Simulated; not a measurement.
# Ba2In6, r2SCAN: a self-consistent calculation at fixed positions

Program: an electronic-structure code (development build), plane waves with its own PAW datasets. The cell is a known structure type with other elements put in, at an estimated volume. It was generated, and needn't be a real material.

## Input

Lengths are in Å, energies in eV and positions fractional. Keys for the starting density, mixing and convergence are left out.

```yaml
crystal:
  lattice:
    - [7.264927, 0.0, 0.0]
    - [0.0, 7.264927, 0.0]
    - [0.0, 0.0, 4.240585]
  atoms:
    - { symbol: Ba, position: [0.0, 0.0, 0.0] }
    - { symbol: Ba, position: [0.5, 0.5, 0.0] }
    - { symbol: In, position: [0.189, 0.689, 0.485] }
    - { symbol: In, position: [0.689, 0.811, 0.515] }
    - { symbol: In, position: [0.811, 0.311, 0.485] }
    - { symbol: In, position: [0.311, 0.189, 0.515] }
    - { symbol: In, position: [0.0, 0.5, 0.175] }
    - { symbol: In, position: [0.5, 0.0, 0.825] }
kpoints:
  mp_grid: { grid: [3, 3, 4], shift: [0.5, 0.5, 0.5] }
magnetization:
  spin_polarized: false
scf:
  occupations: { method: fermi_dirac, width: 0.0607 }
  lower_state_search: "off"
hamiltonian:
  pseudopotentials: { kind: paw }
  xc: r2scan
basis:
  ecutwfc: 500
```

## Result

- Free energy: -45596.5380 eV per cell, -5699.5672 eV per atom (its zero depends on the PAW datasets)
- Energy extrapolated to zero smearing: -45596.5196 eV per cell
- Valence electrons: 98
- k-points at the start of the run: 6
- Spin: not polarised

Electrons near each atom are the smooth valence density's integral over a sphere (radii in Å: Ba 1.40, In 1.40). The spheres may overlap, only waves up to 11 Å⁻¹ are summed, and the values aren't ionic charges.

| Atom | Electrons |
|---|---|
| Ba 1 | 7.46 |
| Ba 2 | 7.46 |
| In 3 | 11.67 |
| In 4 | 11.67 |
| In 5 | 11.67 |
| In 6 | 11.67 |
| In 7 | 11.82 |
| In 8 | 11.82 |

Long-wave Fourier components of the smooth valence density, as its integral over the cell times exp(-iG·r), in electrons:

| h k l | d, Å | Re | Im |
|---|---|---|---|
| 1 1 0 | 5.137 | -13.7 | 0.00 |
| 1 -1 0 | 5.137 | -13.7 | 0.00 |
| 0 0 1 | 4.241 | -18.8 | 0.00 |
| 0 1 1 | 3.662 | 0.00 | 16.9 |
| 0 1 -1 | 3.662 | 0.00 | -16.9 |
| 1 0 1 | 3.662 | 0.00 | -16.9 |
| 1 0 -1 | 3.662 | 0.00 | 16.9 |
| 0 2 0 | 3.632 | 1.53 | 0.00 |
| 2 0 0 | 3.632 | 1.53 | 0.00 |
| 1 1 1 | 3.270 | 4.95 | -2.59 |
| 1 1 -1 | 3.270 | 4.95 | 2.59 |
| 1 -1 1 | 3.270 | 4.95 | 2.59 |
| 1 -1 -1 | 3.270 | 4.95 | -2.59 |
| 1 2 0 | 3.249 | -20.9 | 0.00 |

This state isn't known to be the ground state.
